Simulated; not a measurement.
# Ca2Ni2Sn4, r2SCAN: a self-consistent calculation at fixed positions

Program: an electronic-structure code (development build), plane waves with its own PAW datasets. The cell is a known structure type with other elements put in, then strained and with its atoms displaced. It was generated, and needn't be a real material.

## Input

Lengths are in Å, energies in eV and positions fractional. Keys for the starting density, mixing and convergence are left out.

```yaml
crystal:
  lattice:
    - [4.254357, 0.164813, 0.103515]
    - [1.916706, -5.56923, 0.153907]
    - [-0.17753, 0.137183, -6.929002]
  atoms:
    - { symbol: Ca, position: [0.413056, 0.128971, 0.209397] }
    - { symbol: Ca, position: [0.536317, 0.927064, 0.739234] }
    - { symbol: Ni, position: [0.256552, 0.440517, 0.763161] }
    - { symbol: Ni, position: [0.65797, 0.569381, 0.256648] }
    - { symbol: Sn, position: [0.192726, 0.66349, 0.474074] }
    - { symbol: Sn, position: [0.888814, 0.377131, 0.975144] }
    - { symbol: Sn, position: [0.811889, 0.302683, 0.542936] }
    - { symbol: Sn, position: [0.125452, 0.706634, 0.029811] }
kpoints:
  mp_grid: { grid: [5, 3, 3], shift: [0.0, 0.5, 0.5] }
magnetization:
  spin_polarized: false
scf:
  occupations: { method: fermi_dirac }
  lower_state_search: "off"
hamiltonian:
  pseudopotentials: { kind: paw }
  xc: r2scan
basis:
  ecutwfc: 500
```

## Result

- Free energy: -39489.3612 eV per cell, -4936.1701 eV per atom (its zero depends on the PAW datasets)
- Energy extrapolated to zero smearing: -39489.3194 eV per cell
- Valence electrons: 112
- k-points at the start of the run: 23
- Spin: not polarised

Electrons near each atom are the smooth valence density's integral over a sphere (radii in Å: Ca 1.40, Ni 1.38, Sn 1.40). The spheres may overlap, only waves up to 11 Å⁻¹ are summed, and the values aren't ionic charges.

| Atom | Electrons |
|---|---|
| Ca 1 | 8.51 |
| Ca 2 | 8.47 |
| Ni 3 | 18.13 |
| Ni 4 | 17.96 |
| Sn 5 | 12.45 |
| Sn 6 | 12.73 |
| Sn 7 | 12.42 |
| Sn 8 | 12.61 |

Long-wave Fourier components of the smooth valence density, as its integral over the cell times exp(-iG·r), in electrons:

| h k l | d, Å | Re | Im |
|---|---|---|---|
| 0 0 1 | 6.918 | 2.54 | 1.12 |
| 0 1 0 | 5.636 | -39.0 | 0.70 |
| 0 1 -1 | 4.459 | -12.7 | 0.48 |
| 0 1 1 | 4.285 | 9.84 | 1.71 |
| 1 0 0 | 4.074 | 0.70 | -5.31 |
| 1 1 0 | 3.872 | 1.69 | -0.42 |
| 1 0 -1 | 3.566 | -10.3 | -9.85 |
| 1 1 -1 | 3.471 | 9.26 | 6.94 |
| 0 0 2 | 3.459 | -6.75 | -2.64 |
| 1 0 1 | 3.458 | 22.6 | 3.82 |
| 1 1 1 | 3.293 | -29.2 | -7.21 |
| 0 1 -2 | 3.003 | 5.70 | 8.88 |
| 1 -1 0 | 2.927 | -19.2 | 2.00 |
| 0 1 2 | 2.896 | 0.28 | -4.47 |

This state isn't known to be the ground state.
